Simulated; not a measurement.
# N2Nb2Cd2, PBE0: a self-consistent calculation at fixed positions

Program: an electronic-structure code (development build), plane waves with its own PAW datasets. The cell is a known structure type with other elements put in, at an estimated volume. It was generated, and needn't be a real material.

## Input

Lengths are in Å, energies in eV and positions fractional. Keys for the starting density, mixing and convergence are left out.

```yaml
crystal:
  lattice:
    - [3.58468634, 0.0, 0.0]
    - [0.0, 3.19720203, 0.0]
    - [0.0, 0.0, 8.14536139]
  atoms:
    - { symbol: "N", position: [0.0, 0.0, 0.97] }
    - { symbol: "N", position: [0.5, 0.5, 0.03] }
    - { symbol: Nb, position: [0.0, 0.5, 0.08], spin: 1.0 }
    - { symbol: Nb, position: [0.5, 0.0, 0.92], spin: 1.0 }
    - { symbol: Cd, position: [0.0, 0.0, 0.315] }
    - { symbol: Cd, position: [0.5, 0.5, 0.685] }
kpoints:
  mp_grid: { grid: [3, 3, 1], shift: [0, 0, 0] }
magnetization:
  spin_polarized: true
scf:
  occupations: { method: methfessel_paxton, width: 0.0414 }
hamiltonian:
  pseudopotentials: { kind: paw }
  xc: pbe0
basis:
  ecutwfc: 420
```

## Result

The hybrid ran on the mesh above. Its free energy and density were then corrected to a 5×6×3 mesh, by adding the change that a PBE run showed between the two meshes.

- Free energy: -26383.8202 eV per cell, -4397.3034 eV per atom (its zero depends on the PAW datasets)
- Valence electrons: 76
- k-points at the start of the run: 4
- Spin: collinear, with every site's spin moment under 0.01 μB

Electrons near each atom are the smooth valence density's integral over a sphere (radii in Å: N 1.02, Nb 1.40, Cd 1.40). The spheres may overlap, only waves up to 11 Å⁻¹ are summed, and the values aren't ionic charges.

| Atom | Electrons |
|---|---|
| N 1 | 5.85 |
| N 2 | 5.85 |
| Nb 3 | 13.52 |
| Nb 4 | 13.52 |
| Cd 5 | 18.98 |
| Cd 6 | 18.98 |

Long-wave Fourier components of the smooth valence density, as its integral over the cell times exp(-iG·r), in electrons:

| h k l | d, Å | Re | Im |
|---|---|---|---|
| 0 0 1 | 8.145 | 15.0 | 0.00 |
| 0 0 2 | 4.073 | -4.75 | 0.00 |
| 1 0 1 | 3.281 | 0.00 | -32.0 |
| 1 0 -1 | 3.281 | 0.00 | 32.0 |
| 0 1 1 | 2.976 | 0.00 | -16.7 |
| 0 1 -1 | 2.976 | 0.00 | 16.7 |
| 0 0 3 | 2.715 | 29.9 | 0.00 |
| 1 0 2 | 2.691 | 0.00 | 10.2 |
| 1 0 -2 | 2.691 | 0.00 | -10.2 |
| 0 1 2 | 2.515 | 0.00 | 28.3 |
| 0 1 -2 | 2.515 | 0.00 | -28.3 |
| 1 1 0 | 2.386 | 17.8 | 0.00 |
| 1 -1 0 | 2.386 | 17.8 | 0.00 |
| 1 1 1 | 2.290 | -11.6 | 0.00 |

This state isn't known to be the ground state.
